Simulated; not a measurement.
# YTl, a composed functional: a self-consistent calculation at fixed positions

Program: an electronic-structure code (development build), plane waves with its own PAW datasets. The cell is a known structure type with other elements put in, at an estimated volume. It was generated, and needn't be a real material.

## Input

Lengths are in Å, energies in eV and positions fractional. Keys for the starting density, mixing and convergence are left out.

```yaml
crystal:
  lattice:
    - [3.781514, 0.0, 0.0]
    - [0.0, 3.781514, 0.0]
    - [0.0, 0.0, 3.781514]
  atoms:
    - { symbol: "Y", position: [0.0, 0.0, 0.0] }
    - { symbol: Tl, position: [0.5, 0.5, 0.5] }
kpoints:
  mp_grid: { grid: [5, 5, 5], shift: [0.5, 0.5, 0.5] }
magnetization:
  spin_polarized: false
scf:
  occupations: { method: fermi_dirac, width: 0.0959 }
  lower_state_search: "off"
hamiltonian:
  pseudopotentials: { kind: paw }
  xc: { exchange: r2scan, correlation: pbesol }
basis:
  ecutwfc: 500
```

## Result

- Free energy: -15340.3621 eV per cell, -7670.1810 eV per atom (its zero depends on the PAW datasets)
- Energy extrapolated to zero smearing: -15340.3410 eV per cell
- Valence electrons: 24
- k-points at the start of the run: 10
- Spin: not polarised

Electrons near each atom are the smooth valence density's integral over a sphere (radii in Å: Y 1.40, Tl 1.40). The spheres may overlap, only waves up to 11 Å⁻¹ are summed, and the values aren't ionic charges.

| Atom | Electrons |
|---|---|
| Y 1 | 8.80 |
| Tl 2 | 11.43 |

Long-wave Fourier components of the smooth valence density, as its integral over the cell times exp(-iG·r), in electrons:

| h k l | d, Å | Re | Im |
|---|---|---|---|
| 0 0 1 | 3.781 | -2.07 | 0.00 |
| 0 1 0 | 3.781 | -2.07 | 0.00 |
| 1 0 0 | 3.781 | -2.07 | 0.00 |
| 0 1 1 | 2.674 | 10.5 | 0.00 |
| 0 1 -1 | 2.674 | 10.5 | 0.00 |
| 1 0 1 | 2.674 | 10.5 | 0.00 |
| 1 0 -1 | 2.674 | 10.5 | 0.00 |
| 1 1 0 | 2.674 | 10.5 | 0.00 |
| 1 -1 0 | 2.674 | 10.5 | 0.00 |
| 1 1 1 | 2.183 | -0.99 | 0.00 |
| 1 1 -1 | 2.183 | -0.99 | 0.00 |
| 1 -1 1 | 2.183 | -0.99 | 0.00 |
| 1 -1 -1 | 2.183 | -0.99 | 0.00 |
| 0 0 2 | 1.891 | 5.97 | 0.00 |

This state isn't known to be the ground state.
